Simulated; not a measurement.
# Er2P6As, a composed functional +U: a self-consistent calculation at fixed positions

Program: an electronic-structure code (development build), plane waves with its own PAW datasets. The cell is a crystal's, with a point defect. It was generated, and needn't be a real material.

## Input

Lengths are in Å, energies in eV and positions fractional. Keys for the starting density, mixing and convergence are left out.

```yaml
crystal:
  lattice:
    - [3.253799, 5.667867, 0.054736]
    - [3.333391, -5.713973, -0.122125]
    - [2.235886, -0.104154, -5.630071]
  atoms:
    - { symbol: Er, position: [0.150589, 0.831696, 0.01411] }
    - { symbol: Er, position: [0.848049, 0.156941, 0.02314] }
    - { symbol: P, position: [0.241912, 0.250684, 0.771551] }
    - { symbol: P, position: [0.752838, 0.749517, 0.274525] }
    - { symbol: P, position: [0.446093, 0.086792, 0.244004] }
    - { symbol: P, position: [0.945428, 0.5738, 0.754322] }
    - { symbol: P, position: [0.558637, 0.925557, 0.780956] }
    - { symbol: P, position: [0.073465, 0.426356, 0.223631] }
    - { symbol: As, position: [0.30037, 0.573306, 0.431284] }
kpoints:
  mp_grid: { grid: [4, 4, 3], shift: [0.0, 0.0, 0.0] }
magnetization:
  spin_polarized: false
scf:
  occupations: { method: fermi_dirac }
hamiltonian:
  pseudopotentials: { kind: paw }
  xc: { exchange: rpbe, correlation: lyp }
  hubbard: { projectors: atomic, sites: [{ species: Er, l: f, u_eff: 2.9 }] }
basis:
  ecutwfc: 420
```

## Result

- Free energy: -33588.2805 eV per cell, -3732.0312 eV per atom (its zero depends on the PAW datasets)
- Energy extrapolated to zero smearing: -33588.1531 eV per cell
- Valence electrons: 89
- k-points at the start of the run: 26
- Spin: not polarised

Electrons near each atom are the smooth valence density's integral over a sphere (radii in Å: Er 1.40, P 1.39, As 1.40). The spheres may overlap, only waves up to 11 Å⁻¹ are summed, and the values aren't ionic charges.

| Atom | Electrons |
|---|---|
| Er 1 | 20.50 |
| Er 2 | 20.60 |
| P 3 | 4.46 |
| P 4 | 4.42 |
| P 5 | 4.20 |
| P 6 | 4.23 |
| P 7 | 4.18 |
| P 8 | 4.87 |
| As 9 | 14.22 |

Eigenvalues of the Hubbard occupation matrices (for one spin):

- Er 1 4f: 0.00 0.93 0.94 0.95 0.99 0.99 0.99
- Er 2 4f: 0.00 0.92 0.94 0.95 0.99 0.99 0.99

Long-wave Fourier components of the smooth valence density, as its integral over the cell times exp(-iG·r), in electrons:

| h k l | d, Å | Re | Im |
|---|---|---|---|
| 1 -1 0 | 5.688 | -19.1 | 13.7 |
| 0 0 1 | 5.605 | 27.6 | -9.92 |
| 0 1 0 | 5.377 | 7.97 | 6.15 |
| 1 0 0 | 5.371 | 18.1 | -12.4 |
| 0 1 1 | 4.806 | 31.1 | -2.72 |
| 1 0 1 | 4.697 | 21.9 | 9.18 |
| 1 -1 -1 | 4.056 | -18.3 | -11.4 |
| 1 -1 1 | 3.932 | -6.86 | -7.43 |
| 1 0 -1 | 3.377 | 23.3 | 9.03 |
| 0 1 -1 | 3.342 | 23.2 | -6.39 |
| 1 1 1 | 3.242 | 26.3 | -12.1 |
| 1 -2 0 | 3.222 | -24.0 | -6.65 |
| 2 -1 0 | 3.218 | -18.8 | -0.65 |
| 1 -2 -1 | 3.115 | -20.4 | 9.23 |

This state isn't known to be the ground state.
